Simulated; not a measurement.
# Zn4Tb4, r2SCAN: a self-consistent calculation at fixed positions

Program: an electronic-structure code (development build), plane waves with its own PAW datasets. The cell is strained, with displaced atoms. It was generated, and needn't be a real material.

## Input

Lengths are in Å, energies in eV and positions fractional. Keys for the starting density, mixing and convergence are left out.

```yaml
crystal:
  lattice:
    - [3.453905, 3.488642, -3.500266]
    - [-3.51193, 3.598831, 3.552429]
    - [3.509498, -0.002931, 3.552928]
  atoms:
    - { symbol: Zn, position: [0.256092, 0.241307, 0.512178] }
    - { symbol: Zn, position: [0.762352, 0.75703, 0.497878] }
    - { symbol: Zn, position: [0.509731, 0.997924, 0.013156] }
    - { symbol: Zn, position: [0.997348, 0.499843, 0.995347] }
    - { symbol: Tb, position: [0.9902, 0.996687, 0.995366] }
    - { symbol: Tb, position: [0.507145, 0.506626, 0.997238] }
    - { symbol: Tb, position: [0.760998, 0.252169, 0.500457] }
    - { symbol: Tb, position: [0.252882, 0.7482, 0.4955] }
kpoints:
  mp_grid: { grid: [3, 3, 4], shift: [0.0, 0.5, 0.0] }
magnetization:
  spin_polarized: false
scf:
  occupations: { method: fermi_dirac }
  lower_state_search: standard
hamiltonian:
  pseudopotentials: { kind: paw }
  xc: r2scan
basis:
  ecutwfc: 500
```

## Result

- Free energy: -53111.0291 eV per cell, -6638.8786 eV per atom (its zero depends on the PAW datasets)
- Energy extrapolated to zero smearing: -53110.8072 eV per cell
- Valence electrons: 124
- k-points at the start of the run: 19
- Spin: not polarised

Electrons near each atom are the smooth valence density's integral over a sphere (radii in Å: Zn 1.40, Tb 1.40). The spheres may overlap, only waves up to 11 Å⁻¹ are summed, and the values aren't ionic charges.

| Atom | Electrons |
|---|---|
| Zn 1 | 11.33 |
| Zn 2 | 11.35 |
| Zn 3 | 11.34 |
| Zn 4 | 11.35 |
| Tb 5 | 16.87 |
| Tb 6 | 16.85 |
| Tb 7 | 16.86 |
| Tb 8 | 16.86 |

Long-wave Fourier components of the smooth valence density, as its integral over the cell times exp(-iG·r), in electrons:

| h k l | d, Å | Re | Im |
|---|---|---|---|
| 0 1 0 | 5.825 | 0.68 | 1.15 |
| 1 0 0 | 5.705 | 1.26 | 2.51 |
| 0 0 1 | 4.994 | -0.01 | 0.43 |
| 1 -1 0 | 4.955 | 0.00 | 1.18 |
| 0 1 1 | 3.803 | 0.64 | 0.07 |
| 0 1 -1 | 3.780 | -1.90 | 1.80 |
| 1 0 -1 | 3.773 | -1.47 | 1.01 |
| 1 0 1 | 3.742 | -0.59 | 3.38 |
| 1 1 0 | 3.543 | 14.9 | 0.04 |
| 1 -1 -1 | 3.539 | 14.9 | -0.92 |
| 1 -1 1 | 3.496 | 14.9 | 3.09 |
| 1 -2 0 | 3.020 | 1.36 | 0.57 |
| 2 -1 0 | 2.969 | -1.16 | 0.40 |
| 0 2 0 | 2.913 | 0.04 | -0.34 |

This state isn't known to be the ground state.
